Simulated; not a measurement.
# In2Mg4, PBEsol: a self-consistent calculation at fixed positions

Program: an electronic-structure code (development build), plane waves with its own PAW datasets. The cell is a known structure type with other elements put in, then strained and with its atoms displaced. It was generated, and needn't be a real material.

## Input

Lengths are in Å, energies in eV and positions fractional. Keys for the starting density, mixing and convergence are left out.

```yaml
crystal:
  lattice:
    - [-0.017558, 3.389497, 3.462713]
    - [3.349589, 0.00134, 3.443814]
    - [3.348947, 3.369956, 0.001982]
  atoms:
    - { symbol: In, position: [0.998175, 0.006171, 0.986358] }
    - { symbol: In, position: [0.25284, 0.250655, 0.234561] }
    - { symbol: Mg, position: [0.611548, 0.637912, 0.611578] }
    - { symbol: Mg, position: [0.141776, 0.599952, 0.640244] }
    - { symbol: Mg, position: [0.63979, 0.636368, 0.105852] }
    - { symbol: Mg, position: [0.637649, 0.137606, 0.619933] }
kpoints:
  mp_grid: { grid: [5, 5, 5], shift: [0.5, 0.5, 0.0] }
magnetization:
  spin_polarized: false
scf:
  occupations: { method: fermi_dirac, width: 0.1395 }
  lower_state_search: "off"
hamiltonian:
  pseudopotentials: { kind: paw }
  xc: pbesol
basis:
  ecutwfc: 420
```

## Result

- Free energy: -18689.8331 eV per cell, -3114.9722 eV per atom (its zero depends on the PAW datasets)
- Energy extrapolated to zero smearing: -18689.7791 eV per cell
- Valence electrons: 66
- k-points at the start of the run: 63
- Spin: not polarised

Electrons near each atom are the smooth valence density's integral over a sphere (radii in Å: In 1.40, Mg 1.40). The spheres may overlap, only waves up to 11 Å⁻¹ are summed, and the values aren't ionic charges.

| Atom | Electrons |
|---|---|
| In 1 | 12.02 |
| In 2 | 12.03 |
| Mg 3 | 9.91 |
| Mg 4 | 9.92 |
| Mg 5 | 9.90 |
| Mg 6 | 9.92 |

Long-wave Fourier components of the smooth valence density, as the integral over the cell of the density times exp(-iG·r), in electrons:

| h k l | d, Å | Re | Im |
|---|---|---|---|
| 1 0 0 | 3.943 | -2.30 | 2.04 |
| 1 1 1 | 3.915 | -4.47 | 0.19 |
| 0 1 0 | 3.914 | -2.51 | 1.16 |
| 0 0 1 | 3.912 | -0.64 | 3.46 |
| 1 1 0 | 3.452 | -0.41 | -0.05 |
| 1 0 1 | 3.379 | 2.20 | 0.11 |
| 0 1 1 | 3.358 | 0.51 | -0.39 |
| 2 1 1 | 2.422 | 12.2 | -1.56 |
| 1 0 -1 | 2.413 | 12.2 | -0.46 |
| 0 1 -1 | 2.407 | 11.9 | 1.09 |
| 1 2 1 | 2.401 | 12.1 | 1.79 |
| 1 -1 0 | 2.388 | 12.1 | 2.77 |
| 1 1 2 | 2.376 | 11.8 | -1.17 |
| 2 1 0 | 2.080 | 13.2 | 13.1 |

This state isn't known to be the ground state.
